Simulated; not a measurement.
# Be2Ga3O8, r2SCAN: a self-consistent calculation at fixed positions

Program: an electronic-structure code (development build), plane waves with its own PAW datasets. The cell is a crystal's, with a point defect. It was generated, and needn't be a real material.

## Input

Lengths are in Å, energies in eV and positions fractional. Keys for the starting density, mixing and convergence are left out.

```yaml
crystal:
  lattice:
    - [2.505329, -0.015903, 4.190092]
    - [-0.160624, 8.121512, 0.070642]
    - [-2.278393, 0.085005, 4.227612]
  atoms:
    - { symbol: Be, position: [0.061087, 0.250959, 0.972214] }
    - { symbol: Be, position: [0.948403, 0.751482, 0.027202] }
    - { symbol: Ga, position: [0.344863, 0.053176, 0.360298] }
    - { symbol: Ga, position: [0.657256, 0.553329, 0.70837] }
    - { symbol: Ga, position: [0.355668, 0.447822, 0.358363] }
    - { symbol: O, position: [0.376978, 0.060738, 0.996406] }
    - { symbol: O, position: [0.364457, 0.445571, 0.99847] }
    - { symbol: O, position: [0.001921, 0.998923, 0.670942] }
    - { symbol: O, position: [0.997278, 0.503294, 0.678132] }
    - { symbol: O, position: [0.635148, 0.837653, 0.363174] }
    - { symbol: O, position: [0.640337, 0.562004, 0.364643] }
    - { symbol: O, position: [0.629408, 0.748336, 0.857728] }
    - { symbol: O, position: [0.383927, 0.25025, 0.491245] }
kpoints:
  mp_grid: { grid: [4, 3, 5], shift: [0.5, 0.0, 0.5] }
magnetization:
  spin_polarized: false
scf:
  occupations: { method: fermi_dirac }
  lower_state_search: "off"
hamiltonian:
  pseudopotentials: { kind: paw }
  xc: r2scan
basis:
  ecutwfc: 500
```

## Result

- Free energy: -16092.0243 eV per cell, -1237.8480 eV per atom (its zero depends on the PAW datasets)
- Energy extrapolated to zero smearing: -16091.8670 eV per cell
- Valence electrons: 91
- k-points at the start of the run: 30
- Spin: not polarised

Electrons near each atom are the smooth valence density's integral over a sphere (radii in Å: Be 1.31, Ga 1.40, O 0.95). The spheres may overlap, only waves up to 11 Å⁻¹ are summed, and the values aren't ionic charges.

| Atom | Electrons |
|---|---|
| Be 1 | 0.99 |
| Be 2 | 1.50 |
| Ga 3 | 14.28 |
| Ga 4 | 15.54 |
| Ga 5 | 14.96 |
| O 6 | 5.61 |
| O 7 | 5.99 |
| O 8 | 5.64 |
| O 9 | 5.96 |
| O 10 | 5.41 |
| O 11 | 5.93 |
| O 12 | 5.53 |
| O 13 | 5.83 |

Long-wave Fourier components of the smooth valence density, as its integral over the cell times exp(-iG·r), in electrons:

| h k l | d, Å | Re | Im |
|---|---|---|---|
| 0 1 0 | 8.115 | -13.9 | -0.65 |
| 1 0 1 | 4.209 | -13.8 | 17.0 |
| 1 0 0 | 4.192 | -27.7 | -7.48 |
| 0 0 1 | 4.122 | -17.5 | -0.39 |
| 0 2 0 | 4.058 | 32.3 | -5.96 |
| 1 -1 0 | 3.767 | 29.7 | -10.7 |
| 1 1 1 | 3.763 | 13.0 | 6.62 |
| 0 1 1 | 3.742 | -3.88 | -3.71 |
| 1 -1 1 | 3.711 | -6.08 | 7.63 |
| 1 1 0 | 3.683 | -16.0 | -8.60 |
| 0 1 -1 | 3.612 | 10.6 | 11.1 |
| 0 2 1 | 2.958 | -1.42 | 0.75 |
| 1 -2 0 | 2.957 | -6.31 | -12.0 |
| 1 2 1 | 2.947 | -19.0 | 13.6 |

This state isn't known to be the ground state.
